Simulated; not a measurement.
# TeSm, a composed functional: a self-consistent calculation at fixed positions

Program: an electronic-structure code (development build), plane waves with its own PAW datasets. The cell is a known structure type with other elements put in, at an estimated volume. It was generated, and needn't be a real material.

## Input

Lengths are in Å, energies in eV and positions fractional. Keys for the starting density, mixing and convergence are left out.

```yaml
crystal:
  lattice:
    - [0.0, 3.259263, 3.259263]
    - [3.259263, 0.0, 3.259263]
    - [3.259263, 3.259263, 0.0]
  atoms:
    - { symbol: Te, position: [0.5, 0.5, 0.5] }
    - { symbol: Sm, position: [0.0, 0.0, 0.0] }
kpoints:
  mp_grid: { grid: [3, 3, 3], shift: [0, 0, 0] }
magnetization:
  spin_polarized: false
scf:
  occupations: { method: gaussian, width: 0.0917 }
hamiltonian:
  pseudopotentials: { kind: paw }
  xc:
    exchange: hjs_pbesol
    correlation: pbesol
    exx: { coeff: 0.313, omega: 0.263 }
basis:
  ecutwfc: 420
```

## Result

The hybrid ran on the mesh above. Its free energy and density were then corrected to a 5×5×5 mesh, by adding the change that a PBEsol run showed between the two meshes.

- Free energy: -15111.4890 eV per cell, -7555.7445 eV per atom (its zero depends on the PAW datasets)
- Valence electrons: 32
- Spin: not polarised

Electrons near each atom are the smooth valence density's integral over a sphere (radii in Å: Te 1.40, Sm 1.40). The spheres may overlap, only waves up to 11 Å⁻¹ are summed, and the values aren't ionic charges.

| Atom | Electrons |
|---|---|
| Te 1 | 14.28 |
| Sm 2 | 13.75 |

Long-wave Fourier components of the smooth valence density, as its integral over the cell times exp(-iG·r), in electrons:

| h k l | d, Å | Re | Im |
|---|---|---|---|
| 0 1 0 | 3.764 | -0.71 | 0.00 |
| 1 0 0 | 3.764 | -0.69 | 0.00 |
| 0 0 1 | 3.764 | -0.71 | 0.00 |
| 1 1 1 | 3.764 | -0.71 | 0.00 |
| 0 1 1 | 3.259 | 19.6 | 0.00 |
| 1 0 1 | 3.259 | 19.6 | 0.00 |
| 1 1 0 | 3.259 | 19.6 | 0.00 |
| 0 1 -1 | 2.305 | 13.7 | 0.00 |
| 1 0 -1 | 2.305 | 13.7 | 0.00 |
| 1 2 1 | 2.305 | 13.7 | 0.00 |
| 1 -1 0 | 2.305 | 13.7 | 0.00 |
| 2 1 1 | 2.305 | 13.7 | 0.00 |
| 1 1 2 | 2.305 | 13.7 | 0.00 |
| 0 1 2 | 1.965 | -0.61 | 0.00 |

This state isn't known to be the ground state.
